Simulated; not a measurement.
# Mn2S4K4, a composed functional: a self-consistent calculation at fixed positions

Program: an electronic-structure code (development build), plane waves with its own PAW datasets. The cell is a slab in vacuum. It was generated, and needn't be a real material.

## Input

Lengths are in Å, energies in eV and positions fractional. Keys for the starting density, mixing and convergence are left out.

```yaml
crystal:
  lattice:
    - [6.242327, 0.0, 0.0]
    - [-2.45951, 12.333173, 0.0]
    - [0.0, 0.0, 20.21434071]
  atoms:
    - { symbol: Mn, position: [0.237222, 0.983268, 0.42049356] }
    - { symbol: Mn, position: [0.766317, 0.973551, 0.42442478] }
    - { symbol: S, position: [0.777003, 0.52614, 0.50856999] }
    - { symbol: S, position: [0.966114, 0.933211, 0.51020864] }
    - { symbol: S, position: [0.566655, 0.126882, 0.43439434] }
    - { symbol: S, position: [0.177134, 0.335188, 0.57950645] }
    - { symbol: K, position: [0.120653, 0.222716, 0.43973613] }
    - { symbol: K, position: [0.625053, 0.24412, 0.57855142] }
    - { symbol: K, position: [0.270646, 0.56972, 0.45849989] }
    - { symbol: K, position: [0.440025, 0.884891, 0.56026258] }
kpoints:
  mp_grid: { grid: [3, 2, 1], shift: [0.5, 0.5, 0.0] }
magnetization:
  spin_polarized: false
scf:
  occupations: { method: fermi_dirac, width: 0.0646 }
  lower_state_search: "off"
hamiltonian:
  pseudopotentials: { kind: paw }
  xc: { exchange: { b88: 0.78, pbe: 0.22 }, correlation: vwn5 }
efield:
  axis: 3
  dipole_correction: true
  amplitude: 0.086
basis:
  ecutwfc: 420
```

## Result

- Free energy: -17796.6722 eV per cell, -1779.6672 eV per atom (its zero depends on the PAW datasets)
- Energy extrapolated to zero smearing: -17796.4410 eV per cell
- Valence electrons: 90
- k-points at the start of the run: 3
- Spin: not polarised

Electrons near each atom are the smooth valence density's integral over a sphere (radii in Å: Mn 1.40, S 1.32, K 1.40). The spheres may overlap, only waves up to 11 Å⁻¹ are summed, and the values aren't ionic charges.

| Atom | Electrons |
|---|---|
| Mn 1 | 14.02 |
| Mn 2 | 14.15 |
| S 3 | 5.01 |
| S 4 | 5.28 |
| S 5 | 5.23 |
| S 6 | 5.05 |
| K 7 | 7.83 |
| K 8 | 7.80 |
| K 9 | 7.79 |
| K 10 | 7.79 |

Long-wave Fourier components of the smooth valence density, as its integral over the cell times exp(-iG·r), in electrons:

| h k l | d, Å | Re | Im |
|---|---|---|---|
| 0 0 1 | 20.214 | -81.5 | -10.8 |
| 0 1 0 | 12.333 | 29.7 | -9.71 |
| 0 1 1 | 10.528 | -23.6 | -4.94 |
| 0 1 -1 | 10.528 | -28.1 | 20.8 |
| 0 0 2 | 10.107 | 58.6 | 19.1 |
| 0 1 2 | 7.817 | 12.0 | 18.2 |
| 0 1 -2 | 7.817 | 18.8 | -24.9 |
| 0 0 3 | 6.738 | -28.4 | -22.9 |
| 0 2 0 | 6.167 | 23.1 | 7.36 |
| 1 0 0 | 6.122 | -1.42 | -6.15 |
| 1 -1 0 | 5.968 | -2.05 | 4.44 |
| 0 1 3 | 5.913 | 1.07 | -25.8 |
| 0 1 -3 | 5.913 | -4.32 | 21.2 |
| 0 2 1 | 5.898 | -27.1 | -20.7 |

This state isn't known to be the ground state.
